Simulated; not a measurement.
# Hf2Cd2Br2S4, a composed functional: a self-consistent calculation at fixed positions

Program: an electronic-structure code (development build), plane waves with its own PAW datasets. The cell is a known structure type with other elements put in, at an estimated volume. It was generated, and needn't be a real material.

## Input

Lengths are in Å, energies in eV and positions fractional. Keys for the starting density, mixing and convergence are left out.

```yaml
crystal:
  lattice:
    - [0.0, 3.901787, 0.0]
    - [6.310256, -1.950894, 0.0]
    - [0.174054, 0.0, -9.319096]
  atoms:
    - { symbol: Hf, position: [0.28313, 0.56626, 0.30409] }
    - { symbol: Hf, position: [0.71687, 0.43374, 0.69591] }
    - { symbol: Cd, position: [0.0, 0.0, 0.5] }
    - { symbol: Cd, position: [0.0, 0.0, 0.0] }
    - { symbol: Br, position: [0.63792, 0.27584, 0.0724] }
    - { symbol: Br, position: [0.36208, 0.72416, 0.9276] }
    - { symbol: S, position: [0.9196, 0.8392, 0.2559] }
    - { symbol: S, position: [0.0804, 0.1608, 0.7441] }
    - { symbol: S, position: [0.3567, 0.7134, 0.5534] }
    - { symbol: S, position: [0.6433, 0.2866, 0.4466] }
kpoints:
  mp_grid: { grid: [5, 3, 2], shift: [0.5, 0.0, 0.0] }
magnetization:
  spin_polarized: false
scf:
  occupations: { method: methfessel_paxton, width: 0.0193 }
  lower_state_search: "off"
hamiltonian:
  pseudopotentials: { kind: paw }
  xc: { exchange: { pbe: 0.13, rpbe: 0.87 }, correlation: pbe }
basis:
  ecutwfc: 420
```

## Result

- Free energy: -57192.4230 eV per cell, -5719.2423 eV per atom (its zero depends on the PAW datasets)
- Energy extrapolated to zero smearing: -57192.4229 eV per cell
- Valence electrons: 130
- k-points at the start of the run: 16
- Spin: not polarised

Electrons near each atom are the smooth valence density's integral over a sphere (radii in Å: Hf 1.40, Cd 1.40, Br 1.40, S 1.32). The spheres may overlap, only waves up to 11 Å⁻¹ are summed, and the values aren't ionic charges.

| Atom | Electrons |
|---|---|
| Hf 1 | 23.72 |
| Hf 2 | 23.72 |
| Cd 3 | 18.77 |
| Cd 4 | 18.75 |
| Br 5 | 6.12 |
| Br 6 | 6.12 |
| S 7 | 5.43 |
| S 8 | 5.43 |
| S 9 | 5.39 |
| S 10 | 5.39 |

Long-wave Fourier components of the smooth valence density, as its integral over the cell times exp(-iG·r), in electrons:

| h k l | d, Å | Re | Im |
|---|---|---|---|
| 0 0 1 | 9.319 | -15.8 | 0.00 |
| 0 1 0 | 6.309 | -5.20 | 0.00 |
| 0 1 1 | 5.270 | 31.2 | 0.00 |
| 0 1 -1 | 5.180 | -3.46 | 0.00 |
| 0 0 2 | 4.660 | 4.17 | 0.00 |
| 0 1 2 | 3.782 | 40.0 | 0.00 |
| 1 0 0 | 3.728 | 18.9 | 0.00 |
| 1 -1 0 | 3.728 | 18.9 | 0.00 |
| 0 1 -2 | 3.715 | 64.2 | 0.00 |
| 1 0 1 | 3.468 | -25.2 | 0.00 |
| 1 -1 -1 | 3.468 | -25.2 | 0.00 |
| 1 -1 1 | 3.454 | 29.3 | 0.00 |
| 1 0 -1 | 3.454 | 29.3 | 0.00 |
| 0 2 0 | 3.155 | 38.0 | 0.00 |

This state isn't known to be the ground state.
